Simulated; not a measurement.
# Cs6B2P4, PBE: a self-consistent calculation at fixed positions

Program: an electronic-structure code (development build), plane waves with its own PAW datasets. The cell is a slab in vacuum. It was generated, and needn't be a real material.

## Input

Lengths are in Å, energies in eV and positions fractional. Keys for the starting density, mixing and convergence are left out.

```yaml
crystal:
  lattice:
    - [6.970383, 0.0, 0.0]
    - [0.140429, 7.031473, 0.0]
    - [0.0, 0.0, 21.278806]
  atoms:
    - { symbol: Cs, position: [0.615925, 0.952771, 0.361954] }
    - { symbol: Cs, position: [0.782195, 0.452759, 0.148961] }
    - { symbol: Cs, position: [0.357451, 0.469918, 0.263493] }
    - { symbol: Cs, position: [0.765603, 0.87065, 0.028541] }
    - { symbol: Cs, position: [0.04046, 0.942818, 0.248194] }
    - { symbol: Cs, position: [0.285809, 0.192635, 0.043999] }
    - { symbol: B, position: [0.998104, 0.575894, 0.365246] }
    - { symbol: B, position: [0.401412, 0.824662, 0.147061] }
    - { symbol: P, position: [0.854325, 0.429811, 0.321721] }
    - { symbol: P, position: [0.148058, 0.730936, 0.409735] }
    - { symbol: P, position: [0.551102, 0.982337, 0.192889] }
    - { symbol: P, position: [0.246563, 0.673888, 0.100844] }
kpoints:
  mp_grid: { grid: [3, 3, 1], shift: [0.5, 0.0, 0.0] }
magnetization:
  spin_polarized: false
scf:
  occupations: { method: fermi_dirac }
  lower_state_search: "off"
hamiltonian:
  pseudopotentials: { kind: paw }
  xc: pbe
basis:
  ecutwfc: 420
```

## Result

- Free energy: -37361.4553 eV per cell, -3113.4546 eV per atom (its zero depends on the PAW datasets)
- Energy extrapolated to zero smearing: -37361.3353 eV per cell
- Valence electrons: 80
- k-points at the start of the run: 5
- Spin: not polarised

Electrons near each atom are the smooth valence density's integral over a sphere (radii in Å: Cs 1.40, B 1.15, P 1.39). The spheres may overlap, only waves up to 11 Å⁻¹ are summed, and the values aren't ionic charges.

| Atom | Electrons |
|---|---|
| Cs 1 | 6.68 |
| Cs 2 | 6.68 |
| Cs 3 | 6.69 |
| Cs 4 | 6.67 |
| Cs 5 | 6.69 |
| Cs 6 | 6.68 |
| B 7 | 3.11 |
| B 8 | 2.95 |
| P 9 | 4.67 |
| P 10 | 4.50 |
| P 11 | 4.58 |
| P 12 | 4.57 |

Long-wave Fourier components of the smooth valence density, as the integral over the cell of the density times exp(-iG·r), in electrons:

| h k l | d, Å | Re | Im |
|---|---|---|---|
| 0 0 1 | 21.279 | 14.9 | -54.4 |
| 0 0 2 | 10.639 | -9.51 | -5.31 |
| 0 0 3 | 7.093 | 11.0 | -8.84 |
| 0 1 0 | 7.032 | 3.50 | 10.2 |
| 1 0 0 | 6.969 | -0.53 | -0.11 |
| 0 1 1 | 6.676 | 10.1 | -1.76 |
| 0 1 -1 | 6.676 | -2.62 | -3.40 |
| 1 0 1 | 6.623 | -4.01 | -0.24 |
| 1 0 -1 | 6.623 | -4.02 | -1.22 |
| 0 1 2 | 5.866 | 3.04 | 1.65 |
| 0 1 -2 | 5.866 | 7.82 | 0.69 |
| 1 0 2 | 5.830 | -2.30 | 4.20 |
| 1 0 -2 | 5.830 | 2.69 | -5.39 |
| 0 0 4 | 5.320 | -1.81 | -8.35 |

This state isn't known to be the ground state.
